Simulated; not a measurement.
# KC3Ru, a composed functional: a self-consistent calculation at fixed positions

Program: an electronic-structure code (development build), plane waves with its own PAW datasets. The cell is a known structure type with other elements put in, at an estimated volume. It was generated, and needn't be a real material.

## Input

Lengths are in Å, energies in eV and positions fractional. Keys for the starting density, mixing and convergence are left out.

```yaml
crystal:
  lattice:
    - [3.8836979, 0.0, 0.0]
    - [0.0, 3.8836979, 0.0]
    - [0.0, 0.0, 3.8836979]
  atoms:
    - { symbol: K, position: [0.0, 0.0, 0.0] }
    - { symbol: C, position: [0.0, 0.5, 0.5] }
    - { symbol: C, position: [0.5, 0.0, 0.5] }
    - { symbol: C, position: [0.5, 0.5, 0.0] }
    - { symbol: Ru, position: [0.5, 0.5, 0.5] }
kpoints:
  mp_grid: { grid: [5, 5, 5], shift: [0.0, 0.0, 0.0] }
magnetization:
  spin_polarized: false
scf:
  occupations: { method: tetrahedron }
  lower_state_search: "off"
hamiltonian:
  pseudopotentials: { kind: paw }
  xc:
    exchange: { pbe: { weight: 1.0, kappa: 0.517, mu: 0.2695 } }
    correlation: lyp
basis:
  ecutwfc: 420
```

## Result

- Free energy: -8191.5221 eV per cell, -1638.3044 eV per atom (its zero depends on the PAW datasets)
- Valence electrons: 37
- k-points at the start of the run: 10
- Spin: not polarised

Electrons near each atom are the smooth valence density's integral over a sphere (radii in Å: K 1.40, C 1.06, Ru 1.40). The spheres may overlap, only waves up to 11 Å⁻¹ are summed, and the values aren't ionic charges.

| Atom | Electrons |
|---|---|
| K 1 | 8.10 |
| C 2 | 3.76 |
| C 3 | 3.76 |
| C 4 | 3.76 |
| Ru 5 | 16.48 |

Long-wave Fourier components of the smooth valence density, as its integral over the cell times exp(-iG·r), in electrons:

| h k l | d, Å | Re | Im |
|---|---|---|---|
| 0 0 1 | 3.884 | -8.26 | 0.00 |
| 0 1 0 | 3.884 | -8.26 | 0.00 |
| 1 0 0 | 3.884 | -8.26 | 0.00 |
| 0 1 1 | 2.746 | 11.3 | 0.00 |
| 0 1 -1 | 2.746 | 11.3 | 0.00 |
| 1 0 1 | 2.746 | 11.3 | 0.00 |
| 1 0 -1 | 2.746 | 11.3 | 0.00 |
| 1 1 0 | 2.746 | 11.3 | 0.00 |
| 1 -1 0 | 2.746 | 11.3 | 0.00 |
| 1 1 1 | 2.242 | 1.36 | 0.00 |
| 1 1 -1 | 2.242 | 1.36 | 0.00 |
| 1 -1 1 | 2.242 | 1.36 | 0.00 |
| 1 -1 -1 | 2.242 | 1.36 | 0.00 |
| 0 0 2 | 1.942 | 11.5 | 0.00 |

This state isn't known to be the ground state.
